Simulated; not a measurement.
# Sb2Ca4, r2SCAN: a self-consistent calculation at fixed positions

Program: an electronic-structure code (development build), plane waves with its own PAW datasets. The cell matches entry 2106328 of the Crystallography Open Database, at 0.979 times its volume per atom.

## Input

Lengths are in Å, energies in eV and positions fractional. Keys for the starting density, mixing and convergence are left out.

```yaml
crystal:
  lattice:
    - [-2.32832088, 2.32832088, 8.13671199]
    - [2.32832088, -2.32832088, 8.13671199]
    - [2.32832088, 2.32832088, -8.13671199]
  atoms:
    - { symbol: Sb, position: [0.1322, 0.1322, 0.0] }
    - { symbol: Ca, position: [0.658, 0.658, 0.0] }
    - { symbol: Ca, position: [0.3238, 0.3238, 0.0] }
    - { symbol: Ca, position: [0.5, 0.0, 0.5] }
    - { symbol: Ca, position: [0.0, 0.5, 0.5] }
    - { symbol: Sb, position: [0.8549, 0.8549, 0.0] }
kpoints:
  mp_grid: { grid: [4, 4, 6], shift: [0.5, 0.5, 0.5] }
magnetization:
  spin_polarized: false
scf:
  occupations: { method: fermi_dirac, width: 0.0856 }
  lower_state_search: "off"
hamiltonian:
  pseudopotentials: { kind: paw }
  xc: r2scan
basis:
  ecutwfc: 500
```

## Result

- Free energy: -20291.0368 eV per cell, -3381.8395 eV per atom (its zero depends on the PAW datasets)
- Energy extrapolated to zero smearing: -20291.0274 eV per cell
- Valence electrons: 70
- k-points at the start of the run: 30
- Spin: not polarised

Electrons near each atom are the smooth valence density's integral over a sphere (radii in Å: Sb 1.40, Ca 1.40). The spheres may overlap, only waves up to 11 Å⁻¹ are summed, and the values aren't ionic charges.

| Atom | Electrons |
|---|---|
| Sb 1 | 13.32 |
| Ca 2 | 8.40 |
| Ca 3 | 8.37 |
| Ca 4 | 8.50 |
| Ca 5 | 8.50 |
| Sb 6 | 13.25 |

Long-wave Fourier components of the smooth valence density, as the integral over the cell of the density times exp(-iG·r), in electrons:

| h k l | d, Å | Re | Im |
|---|---|---|---|
| 1 1 -1 | 8.137 | 4.32 | -1.39 |
| 0 1 0 | 4.477 | 7.66 | 0.21 |
| 0 1 -1 | 4.477 | 7.66 | 0.21 |
| 1 0 0 | 4.477 | 7.66 | 0.21 |
| 1 0 -1 | 4.477 | 7.66 | 0.21 |
| 2 2 -2 | 4.068 | -13.3 | -4.96 |
| 1 2 -2 | 3.533 | -5.18 | 0.03 |
| 1 2 -1 | 3.533 | -5.18 | 0.03 |
| 2 1 -2 | 3.533 | -5.18 | 0.03 |
| 2 1 -1 | 3.533 | -5.18 | 0.03 |
| 0 0 1 | 3.293 | 19.4 | 0.00 |
| 1 -1 0 | 3.293 | 19.4 | 0.00 |
| 0 2 -1 | 3.052 | -19.9 | -0.94 |
| 1 1 0 | 3.052 | -19.9 | -0.94 |

This state isn't known to be the ground state.
